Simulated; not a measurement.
# TlCa4Cl2F6, a composed functional: a self-consistent calculation at fixed positions

Program: an electronic-structure code (development build), plane waves with its own PAW datasets. The cell is a crystal's, with a point defect. It was generated, and needn't be a real material.

## Input

Lengths are in Å, energies in eV and positions fractional. Keys for the starting density, mixing and convergence are left out.

```yaml
crystal:
  lattice:
    - [4.061306, -0.007281, 0.010499]
    - [-2.036959, 3.524897, -0.014752]
    - [0.050367, -0.052639, 19.456645]
  atoms:
    - { symbol: Tl, position: [0.284748, 0.652599, 0.257697] }
    - { symbol: Ca, position: [0.414996, 0.733439, 0.617242] }
    - { symbol: Ca, position: [0.654377, 0.386284, 0.113771] }
    - { symbol: Ca, position: [0.307465, 0.625896, 0.895382] }
    - { symbol: Ca, position: [0.693439, 0.324244, 0.390248] }
    - { symbol: Cl, position: [0.943849, 0.02685, 0.499032] }
    - { symbol: Cl, position: [0.039104, 0.979382, 0.004753] }
    - { symbol: F, position: [0.711161, 0.369228, 0.645822] }
    - { symbol: F, position: [0.345766, 0.610736, 0.121904] }
    - { symbol: F, position: [0.615827, 0.337439, 0.865329] }
    - { symbol: F, position: [0.323124, 0.678463, 0.364691] }
    - { symbol: F, position: [0.318182, 0.65124, 0.740693] }
    - { symbol: F, position: [0.696416, 0.353251, 0.252982] }
kpoints:
  mp_grid: { grid: [5, 5, 1], shift: [0.0, 0.5, 0.5] }
magnetization:
  spin_polarized: false
scf:
  occupations: { method: fermi_dirac, width: 0.0511 }
  lower_state_search: "off"
hamiltonian:
  pseudopotentials: { kind: paw }
  xc: { exchange: { rpw86: 0.35, b88: 0.65 }, correlation: pbesol }
total_charge: -1
basis:
  ecutwfc: 420
```

## Result

- Free energy: -25906.6556 eV per cell, -1992.8197 eV per atom (its zero depends on the PAW datasets)
- Energy extrapolated to zero smearing: -25906.6363 eV per cell
- Valence electrons: 110
- k-points at the start of the run: 13
- Spin: not polarised

Electrons near each atom are the smooth valence density's integral over a sphere (radii in Å: Tl 1.40, Ca 1.40, Cl 1.28, F 0.96). The spheres may overlap, only waves up to 11 Å⁻¹ are summed, and the values aren't ionic charges.

| Atom | Electrons |
|---|---|
| Tl 1 | 11.55 |
| Ca 2 | 8.37 |
| Ca 3 | 8.77 |
| Ca 4 | 8.37 |
| Ca 5 | 8.48 |
| Cl 6 | 6.23 |
| Cl 7 | 6.23 |
| F 8 | 6.68 |
| F 9 | 6.77 |
| F 10 | 6.69 |
| F 11 | 6.78 |
| F 12 | 6.64 |
| F 13 | 6.76 |

Long-wave Fourier components of the smooth valence density, as its integral over the cell times exp(-iG·r), in electrons:

| h k l | d, Å | Re | Im |
|---|---|---|---|
| 0 0 1 | 19.456 | -0.02 | -12.4 |
| 0 0 2 | 9.728 | -9.90 | 0.08 |
| 0 0 3 | 6.485 | 6.10 | 7.74 |
| 0 0 4 | 4.864 | -19.0 | 1.18 |
| 0 0 5 | 3.891 | -9.14 | -10.9 |
| 1 -1 0 | 3.524 | -22.6 | 7.05 |
| 0 1 0 | 3.521 | -30.1 | 7.24 |
| 1 0 0 | 3.513 | -23.3 | -5.66 |
| 1 -1 1 | 3.472 | 4.11 | 0.14 |
| 0 1 -1 | 3.468 | -2.85 | -6.23 |
| 1 -1 -1 | 3.463 | 9.17 | -9.67 |
| 0 1 1 | 3.462 | -7.24 | 5.06 |
| 1 0 1 | 3.458 | -0.08 | -6.22 |
| 1 0 -1 | 3.456 | -2.17 | -5.30 |

This state isn't known to be the ground state.
